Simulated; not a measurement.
# Ni4Si3, r2SCAN: a self-consistent calculation at fixed positions

Program: an electronic-structure code (development build), plane waves with its own PAW datasets. The cell is a crystal's, with a point defect. It was generated, and needn't be a real material.

## Input

Lengths are in Å, energies in eV and positions fractional. Keys for the starting density, mixing and convergence are left out.

```yaml
crystal:
  lattice:
    - [5.645429, -0.006797, -0.070571]
    - [-0.006797, 5.433938, 0.085106]
    - [-0.035286, 0.042553, 2.906878]
  atoms:
    - { symbol: Ni, position: [0.248498, 0.263176, 0.486641] }
    - { symbol: Ni, position: [0.25666, 0.751377, 0.48223] }
    - { symbol: Ni, position: [0.727551, 0.256655, 0.476563] }
    - { symbol: Ni, position: [0.743175, 0.753117, 0.487118] }
    - { symbol: Si, position: [0.002306, 0.003964, 0.034699] }
    - { symbol: Si, position: [0.009139, 0.490385, 0.989642] }
    - { symbol: Si, position: [0.487649, 0.501619, 0.99269] }
kpoints:
  mp_grid: { grid: [3, 4, 6], shift: [0.0, 0.0, 0.5] }
magnetization:
  spin_polarized: false
scf:
  occupations: { method: cold, width: 0.1068 }
  lower_state_search: "off"
hamiltonian:
  pseudopotentials: { kind: paw }
  xc: r2scan
basis:
  ecutwfc: 500
```

## Result

- Free energy: -25299.6614 eV per cell, -3614.2373 eV per atom (its zero depends on the PAW datasets)
- Energy extrapolated to zero smearing: -25299.6619 eV per cell
- Valence electrons: 84
- k-points at the start of the run: 36
- Spin: not polarised

Electrons near each atom are the smooth valence density's integral over a sphere (radii in Å: Ni 1.38, Si 1.40). The spheres may overlap, only waves up to 11 Å⁻¹ are summed, and the values aren't ionic charges.

| Atom | Electrons |
|---|---|
| Ni 1 | 18.08 |
| Ni 2 | 17.93 |
| Ni 3 | 17.84 |
| Ni 4 | 17.80 |
| Si 5 | 3.62 |
| Si 6 | 3.70 |
| Si 7 | 3.77 |

Long-wave Fourier components of the smooth valence density, as its integral over the cell times exp(-iG·r), in electrons:

| h k l | d, Å | Re | Im |
|---|---|---|---|
| 1 0 0 | 5.644 | -0.84 | -0.58 |
| 0 1 0 | 5.432 | -4.24 | -0.14 |
| 1 -1 0 | 3.918 | 2.02 | 0.50 |
| 1 1 0 | 3.910 | 1.79 | 1.55 |
| 0 0 1 | 2.905 | -50.6 | -5.86 |
| 2 0 0 | 2.822 | -49.8 | -3.97 |
| 0 2 0 | 2.716 | -49.4 | 4.04 |
| 1 0 -1 | 2.609 | 2.78 | -0.12 |
| 0 1 1 | 2.595 | 0.24 | -0.25 |
| 1 0 1 | 2.558 | 3.43 | 0.29 |
| 0 1 -1 | 2.530 | 1.32 | -0.10 |
| 2 -1 0 | 2.506 | 4.45 | 0.63 |
| 2 1 0 | 2.502 | -2.90 | -0.37 |
| 1 -2 0 | 2.449 | 2.24 | 0.03 |

This state isn't known to be the ground state.
